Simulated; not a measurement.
# Br4Os2, a composed functional: a self-consistent calculation at fixed positions

Program: an electronic-structure code (development build), plane waves with its own PAW datasets. The cell is a known structure type with other elements put in, at an estimated volume. It was generated, and needn't be a real material.

## Input

Lengths are in Å, energies in eV and positions fractional. Keys for the starting density, mixing and convergence are left out.

```yaml
crystal:
  lattice:
    - [0.0, 0.0, 5.713588]
    - [5.740389, 0.0, 0.0]
    - [2.870194, 5.362609, -2.856794]
  atoms:
    - { symbol: Br, position: [0.11501, 0.09919, 0.23002] }
    - { symbol: Br, position: [0.88499, 0.90081, 0.76998] }
    - { symbol: Br, position: [0.38499, 0.32921, 0.76998] }
    - { symbol: Br, position: [0.61501, 0.67079, 0.23002] }
    - { symbol: Os, position: [0.25, 0.0, 0.0] }
    - { symbol: Os, position: [0.75, 0.0, 0.0] }
kpoints:
  mp_grid: { grid: [4, 4, 4], shift: [0.0, 0.0, 0.0] }
magnetization:
  spin_polarized: false
scf:
  occupations: { method: fermi_dirac, width: 0.0812 }
  lower_state_search: "off"
hamiltonian:
  pseudopotentials: { kind: paw }
  xc: { exchange: r2scan, correlation: pbe }
basis:
  ecutwfc: 500
```

## Result

- Free energy: -33955.3036 eV per cell, -5659.2173 eV per atom (its zero depends on the PAW datasets)
- Energy extrapolated to zero smearing: -33955.2962 eV per cell
- Valence electrons: 60
- k-points at the start of the run: 18
- Spin: not polarised

Electrons near each atom are the smooth valence density's integral over a sphere (radii in Å: Br 1.40, Os 1.40). The spheres may overlap, only waves up to 11 Å⁻¹ are summed, and the values aren't ionic charges.

| Atom | Electrons |
|---|---|
| Br 1 | 6.62 |
| Br 2 | 6.62 |
| Br 3 | 6.62 |
| Br 4 | 6.62 |
| Os 5 | 15.52 |
| Os 6 | 15.52 |

Long-wave Fourier components of the smooth valence density, as its integral over the cell times exp(-iG·r), in electrons:

| h k l | d, Å | Re | Im |
|---|---|---|---|
| 0 0 1 | 5.363 | 29.0 | 0.00 |
| 0 1 0 | 5.061 | 29.1 | 0.00 |
| 0 1 1 | 5.061 | 29.1 | 0.00 |
| 1 1 1 | 3.232 | -12.4 | 0.00 |
| 1 -1 0 | 3.232 | 12.4 | 0.00 |
| 1 -1 -2 | 3.232 | -12.4 | 0.00 |
| 1 1 -1 | 3.232 | 12.4 | 0.00 |
| 0 1 2 | 3.035 | 16.8 | 0.00 |
| 0 1 -1 | 3.035 | 16.8 | 0.00 |
| 0 2 1 | 2.870 | 8.21 | 0.00 |
| 2 0 -1 | 2.857 | -7.23 | 0.00 |
| 0 0 2 | 2.681 | 7.58 | 0.00 |
| 0 2 0 | 2.530 | 14.1 | 0.00 |
| 0 2 2 | 2.530 | 14.1 | 0.00 |

This state isn't known to be the ground state.
